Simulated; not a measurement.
# Ti4Fe4, PBE: a self-consistent calculation at fixed positions

Program: an electronic-structure code (development build), plane waves with its own PAW datasets. The cell is strained, with displaced atoms. It was generated, and needn't be a real material.

## Input

Lengths are in Å, energies in eV and positions fractional. Keys for the starting density, mixing and convergence are left out.

```yaml
crystal:
  lattice:
    - [2.759082, 2.954561, -2.967155]
    - [-2.79429, 3.021958, 2.999343]
    - [2.853087, -0.00151, 3.05965]
  atoms:
    - { symbol: Ti, position: [0.246889, 0.254359, 0.502705] }
    - { symbol: Ti, position: [0.750846, 0.753821, 0.505921] }
    - { symbol: Ti, position: [0.492922, 0.002473, 0.008851] }
    - { symbol: Ti, position: [0.995714, 0.499084, 0.99744] }
    - { symbol: Fe, position: [0.999509, 0.000529, 0.007902] }
    - { symbol: Fe, position: [0.504709, 0.4984, 0.975403] }
    - { symbol: Fe, position: [0.733534, 0.250844, 0.499242] }
    - { symbol: Fe, position: [0.246059, 0.749095, 0.501664] }
kpoints:
  mp_grid: { grid: [4, 4, 4], shift: [0.0, 0.5, 0.0] }
magnetization:
  spin_polarized: false
scf:
  occupations: { method: fermi_dirac }
  lower_state_search: "off"
hamiltonian:
  pseudopotentials: { kind: paw }
  xc: pbe
basis:
  ecutwfc: 420
```

## Result

- Free energy: -27923.6726 eV per cell, -3490.4591 eV per atom (its zero depends on the PAW datasets)
- Energy extrapolated to zero smearing: -27923.6213 eV per cell
- Valence electrons: 112
- k-points at the start of the run: 32
- Spin: not polarised

Electrons near each atom are the smooth valence density's integral over a sphere (radii in Å: Ti 1.40, Fe 1.40). The spheres may overlap, only waves up to 11 Å⁻¹ are summed, and the values aren't ionic charges.

| Atom | Electrons |
|---|---|
| Ti 1 | 11.35 |
| Ti 2 | 11.34 |
| Ti 3 | 11.35 |
| Ti 4 | 11.33 |
| Fe 5 | 16.08 |
| Fe 6 | 16.11 |
| Fe 7 | 16.08 |
| Fe 8 | 16.09 |

Long-wave Fourier components of the smooth valence density, as its integral over the cell times exp(-iG·r), in electrons:

| h k l | d, Å | Re | Im |
|---|---|---|---|
| 0 1 0 | 4.853 | -0.19 | -0.40 |
| 1 0 0 | 4.778 | -0.85 | 0.22 |
| 0 0 1 | 4.173 | -0.19 | 1.62 |
| 1 -1 0 | 4.065 | 0.08 | -2.29 |
| 0 1 1 | 3.230 | -0.05 | -3.34 |
| 1 0 -1 | 3.212 | 0.95 | 2.20 |
| 0 1 -1 | 3.102 | 0.59 | 2.63 |
| 1 0 1 | 3.078 | 0.83 | -1.53 |
| 1 -1 -1 | 3.021 | 16.5 | -1.83 |
| 1 1 0 | 2.988 | 16.7 | 1.07 |
| 1 -1 1 | 2.814 | 16.2 | 1.77 |
| 1 -2 0 | 2.483 | 0.85 | 0.29 |
| 2 -1 0 | 2.453 | 2.00 | 1.36 |
| 1 1 -1 | 2.431 | -0.09 | -3.09 |

This state isn't known to be the ground state.
